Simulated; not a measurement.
# ThTe, RPBE: a self-consistent calculation at fixed positions

Program: an electronic-structure code (development build), plane waves with its own PAW datasets. The cell is a known structure type with other elements put in, then strained and with its atoms displaced. It was generated, and needn't be a real material.

## Input

Lengths are in Å, energies in eV and positions fractional. Keys for the starting density, mixing and convergence are left out.

```yaml
crystal:
  lattice:
    - [0.020585, 3.110303, 3.140906]
    - [3.123365, -0.023372, 3.184863]
    - [3.109903, 3.140798, -0.00991]
  atoms:
    - { symbol: Th, position: [0.996975, 0.918159, 0.054141] }
    - { symbol: Te, position: [0.54194, 0.447816, 0.508367] }
kpoints:
  mp_grid: { grid: [5, 5, 5], shift: [0.0, 0.0, 0.5] }
magnetization:
  spin_polarized: false
scf:
  occupations: { method: fermi_dirac }
  lower_state_search: "off"
hamiltonian:
  pseudopotentials: { kind: paw }
  xc: rpbe
basis:
  ecutwfc: 420
```

## Result

- Free energy: -20242.3886 eV per cell, -10121.1943 eV per atom (its zero depends on the PAW datasets)
- Energy extrapolated to zero smearing: -20242.3527 eV per cell
- Valence electrons: 28
- k-points at the start of the run: 63
- Spin: not polarised

Electrons near each atom are the smooth valence density's integral over a sphere (radii in Å: Th 1.40, Te 1.40). The spheres may overlap, only waves up to 11 Å⁻¹ are summed, and the values aren't ionic charges.

| Atom | Electrons |
|---|---|
| Th 1 | 8.60 |
| Te 2 | 14.36 |

Long-wave Fourier components of the smooth valence density, as its integral over the cell times exp(-iG·r), in electrons:

| h k l | d, Å | Re | Im |
|---|---|---|---|
| 0 1 0 | 3.653 | -5.71 | -0.87 |
| 0 0 1 | 3.632 | -5.90 | -1.23 |
| 1 1 1 | 3.617 | -5.70 | 0.91 |
| 1 0 0 | 3.586 | -5.23 | 2.95 |
| 1 1 0 | 3.167 | 13.4 | 2.79 |
| 1 0 1 | 3.137 | 13.2 | -4.33 |
| 0 1 1 | 3.106 | 13.3 | 3.32 |
| 0 1 -1 | 2.248 | 7.62 | 3.90 |
| 1 2 1 | 2.230 | 7.78 | 3.39 |
| 2 1 1 | 2.210 | 8.22 | -1.35 |
| 1 1 2 | 2.210 | 8.45 | -0.52 |
| 1 0 -1 | 2.206 | 8.18 | -0.85 |
| 1 -1 0 | 2.204 | 7.09 | -4.57 |
| 1 2 0 | 1.919 | -4.72 | -1.42 |

This state isn't known to be the ground state.
